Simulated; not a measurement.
# Bi2ZrCdBr2S4, PBE: a self-consistent calculation at fixed positions

Program: an electronic-structure code (development build), plane waves with its own PAW datasets. The cell is a crystal's, with a point defect. It was generated, and needn't be a real material.

## Input

Lengths are in Å, energies in eV and positions fractional. Keys for the starting density, mixing and convergence are left out.

```yaml
crystal:
  lattice:
    - [0.008281, 3.891891, -0.002358]
    - [6.265923, -1.932553, -0.094835]
    - [0.31474, 0.006001, -9.482355]
  atoms:
    - { symbol: Bi, position: [0.294777, 0.567956, 0.303659] }
    - { symbol: Bi, position: [0.727837, 0.426391, 0.696763] }
    - { symbol: Zr, position: [0.982691, 0.998287, 0.497715] }
    - { symbol: Cd, position: [0.992788, 0.999908, 0.992597] }
    - { symbol: Br, position: [0.631743, 0.284732, 0.071763] }
    - { symbol: Br, position: [0.369629, 0.728413, 0.932668] }
    - { symbol: S, position: [0.922268, 0.831347, 0.250432] }
    - { symbol: S, position: [0.097619, 0.149976, 0.745905] }
    - { symbol: S, position: [0.352311, 0.698693, 0.553857] }
    - { symbol: S, position: [0.658802, 0.292432, 0.445558] }
kpoints:
  mp_grid: { grid: [5, 3, 2], shift: [0.5, 0.5, 0.0] }
magnetization:
  spin_polarized: false
scf:
  occupations: { method: fermi_dirac }
  lower_state_search: "off"
hamiltonian:
  pseudopotentials: { kind: paw }
  xc: pbe
total_charge: 1
basis:
  ecutwfc: 420
```

## Result

- Free energy: -46422.1081 eV per cell, -4642.2108 eV per atom (its zero depends on the PAW datasets)
- Energy extrapolated to zero smearing: -46422.0569 eV per cell
- Valence electrons: 99
- k-points at the start of the run: 16
- Spin: not polarised

Electrons near each atom are the smooth valence density's integral over a sphere (radii in Å: Bi 1.40, Zr 1.40, Cd 1.40, Br 1.40, S 1.32). The spheres may overlap, only waves up to 11 Å⁻¹ are summed, and the values aren't ionic charges.

| Atom | Electrons |
|---|---|
| Bi 1 | 12.70 |
| Bi 2 | 12.66 |
| Zr 3 | 9.86 |
| Cd 4 | 18.72 |
| Br 5 | 6.05 |
| Br 6 | 6.08 |
| S 7 | 5.40 |
| S 8 | 5.41 |
| S 9 | 5.39 |
| S 10 | 5.39 |

Long-wave Fourier components of the smooth valence density, as its integral over the cell times exp(-iG·r), in electrons:

| h k l | d, Å | Re | Im |
|---|---|---|---|
| 0 0 1 | 9.476 | 0.10 | 0.55 |
| 0 1 0 | 6.263 | 5.64 | 0.03 |
| 0 1 1 | 5.346 | 25.7 | 1.73 |
| 0 1 -1 | 5.112 | 5.98 | -1.12 |
| 0 0 2 | 4.738 | 12.3 | 1.48 |
| 0 1 2 | 3.870 | 22.7 | 2.10 |
| 1 0 0 | 3.721 | 15.0 | 1.55 |
| 1 -1 0 | 3.712 | 15.1 | 1.12 |
| 0 1 -2 | 3.694 | 36.3 | -1.48 |
| 1 0 1 | 3.482 | -1.09 | 1.30 |
| 1 -1 -1 | 3.472 | -0.47 | -0.09 |
| 1 0 -1 | 3.446 | 17.0 | -1.76 |
| 1 -1 1 | 3.441 | 18.3 | -0.99 |
| 0 0 3 | 3.159 | 20.3 | 1.54 |

This state isn't known to be the ground state.
